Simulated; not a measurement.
# SrSn2Ag2, LDA: a self-consistent calculation at fixed positions

Program: an electronic-structure code (development build), plane waves with its own PAW datasets. The cell is disordered. It was generated, and needn't be a real material.

## Input

Lengths are in Å, energies in eV and positions fractional. Keys for the starting density, mixing and convergence are left out.

```yaml
crystal:
  lattice:
    - [5.455169, 0.403513, 0.668033]
    - [0.742775, 5.135666, 0.457211]
    - [-0.066, 0.027241, 4.991988]
  atoms:
    - { symbol: Sr, position: [0.200166, 0.786018, 0.555865] }
    - { symbol: Sn, position: [0.804638, 0.413328, 0.545098] }
    - { symbol: Sn, position: [0.403189, 0.213821, 0.84987] }
    - { symbol: Ag, position: [0.655973, 0.688199, 0.037213] }
    - { symbol: Ag, position: [0.911406, 0.125506, 0.059174] }
kpoints:
  mp_grid: { grid: [4, 4, 4], shift: [0.5, 0.0, 0.5] }
magnetization:
  spin_polarized: false
scf:
  occupations: { method: cold, width: 0.0422 }
  lower_state_search: "off"
hamiltonian:
  pseudopotentials: { kind: paw }
  xc: lda
basis:
  ecutwfc: 420
```

## Result

- Free energy: -30120.0491 eV per cell, -6024.0098 eV per atom (its zero depends on the PAW datasets)
- Energy extrapolated to zero smearing: -30120.0490 eV per cell
- Valence electrons: 76
- k-points at the start of the run: 32
- Spin: not polarised

Electrons near each atom are the smooth valence density's integral over a sphere (radii in Å: Sr 1.40, Sn 1.40, Ag 1.40). The spheres may overlap, only waves up to 11 Å⁻¹ are summed, and the values aren't ionic charges.

| Atom | Electrons |
|---|---|
| Sr 1 | 8.05 |
| Sn 2 | 12.29 |
| Sn 3 | 12.24 |
| Ag 4 | 18.02 |
| Ag 5 | 18.06 |

Long-wave Fourier components of the smooth valence density, as its integral over the cell times exp(-iG·r), in electrons:

| h k l | d, Å | Re | Im |
|---|---|---|---|
| 1 0 0 | 5.348 | 1.54 | 19.7 |
| 0 1 0 | 5.065 | -0.16 | -6.29 |
| 0 0 1 | 4.951 | 20.0 | 4.98 |
| 1 1 0 | 4.153 | 6.97 | -18.7 |
| 1 0 1 | 3.810 | 3.60 | 4.51 |
| 0 1 1 | 3.670 | 18.3 | -4.95 |
| 1 0 -1 | 3.479 | -14.4 | 18.6 |
| 0 1 -1 | 3.424 | 5.45 | 0.26 |
| 1 1 1 | 3.402 | -11.9 | -8.60 |
| 1 -1 0 | 3.335 | 8.37 | -0.47 |
| 1 1 -1 | 3.000 | 0.97 | 3.22 |
| 1 -1 1 | 2.780 | 36.9 | 11.4 |
| 1 -1 -1 | 2.752 | 11.8 | 19.6 |
| 2 0 0 | 2.674 | -5.59 | 8.79 |

This state isn't known to be the ground state.
